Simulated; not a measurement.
# InPrAg2, PBEsol: a self-consistent calculation at fixed positions

Program: an electronic-structure code (development build), plane waves with its own PAW datasets. The cell is disordered. It was generated, and needn't be a real material.

## Input

Lengths are in Å, energies in eV and positions fractional. Keys for the starting density, mixing and convergence are left out.

```yaml
crystal:
  lattice:
    - [4.720056, 0.65674, 0.308463]
    - [-0.237176, 5.447472, 0.577819]
    - [-0.631999, -0.272932, 3.488948]
  atoms:
    - { symbol: In, position: [0.283354, 0.491519, 0.438786] }
    - { symbol: Pr, position: [0.501545, 0.977093, 0.283925] }
    - { symbol: Ag, position: [0.787615, 0.336892, 0.833166] }
    - { symbol: Ag, position: [0.987906, 0.777781, 0.873409] }
kpoints:
  mp_grid: { grid: [4, 4, 5], shift: [0.0, 0.0, 0.0] }
magnetization:
  spin_polarized: false
scf:
  occupations: { method: tetrahedron }
  lower_state_search: "off"
hamiltonian:
  pseudopotentials: { kind: paw }
  xc: pbesol
basis:
  ecutwfc: 420
```

## Result

- Free energy: -27410.1743 eV per cell, -6852.5436 eV per atom (its zero depends on the PAW datasets)
- Valence electrons: 64
- k-points at the start of the run: 42
- Spin: not polarised

Electrons near each atom are the smooth valence density's integral over a sphere (radii in Å: In 1.40, Pr 1.40, Ag 1.40). The spheres may overlap, only waves up to 11 Å⁻¹ are summed, and the values aren't ionic charges.

| Atom | Electrons |
|---|---|
| In 1 | 11.65 |
| Pr 2 | 10.49 |
| Ag 3 | 18.09 |
| Ag 4 | 18.24 |

Long-wave Fourier components of the smooth valence density, as its integral over the cell times exp(-iG·r), in electrons:

| h k l | d, Å | Re | Im |
|---|---|---|---|
| 0 1 0 | 5.449 | -6.86 | 2.96 |
| 1 0 0 | 4.713 | 8.60 | 6.84 |
| 1 1 0 | 3.767 | 5.92 | 12.1 |
| 0 0 1 | 3.525 | 7.34 | 12.2 |
| 1 -1 0 | 3.391 | -13.9 | -8.36 |
| 0 1 1 | 3.027 | 5.25 | -3.14 |
| 1 0 -1 | 3.012 | 27.0 | -3.90 |
| 0 1 -1 | 2.897 | 2.88 | 9.79 |
| 0 2 0 | 2.724 | -4.98 | 16.4 |
| 1 1 -1 | 2.667 | 4.10 | -14.0 |
| 1 0 1 | 2.665 | -1.13 | 27.8 |
| 1 -1 -1 | 2.607 | -17.8 | -11.7 |
| 1 1 1 | 2.490 | 5.19 | 9.10 |
| 1 2 0 | 2.475 | -25.2 | -6.93 |

This state isn't known to be the ground state.
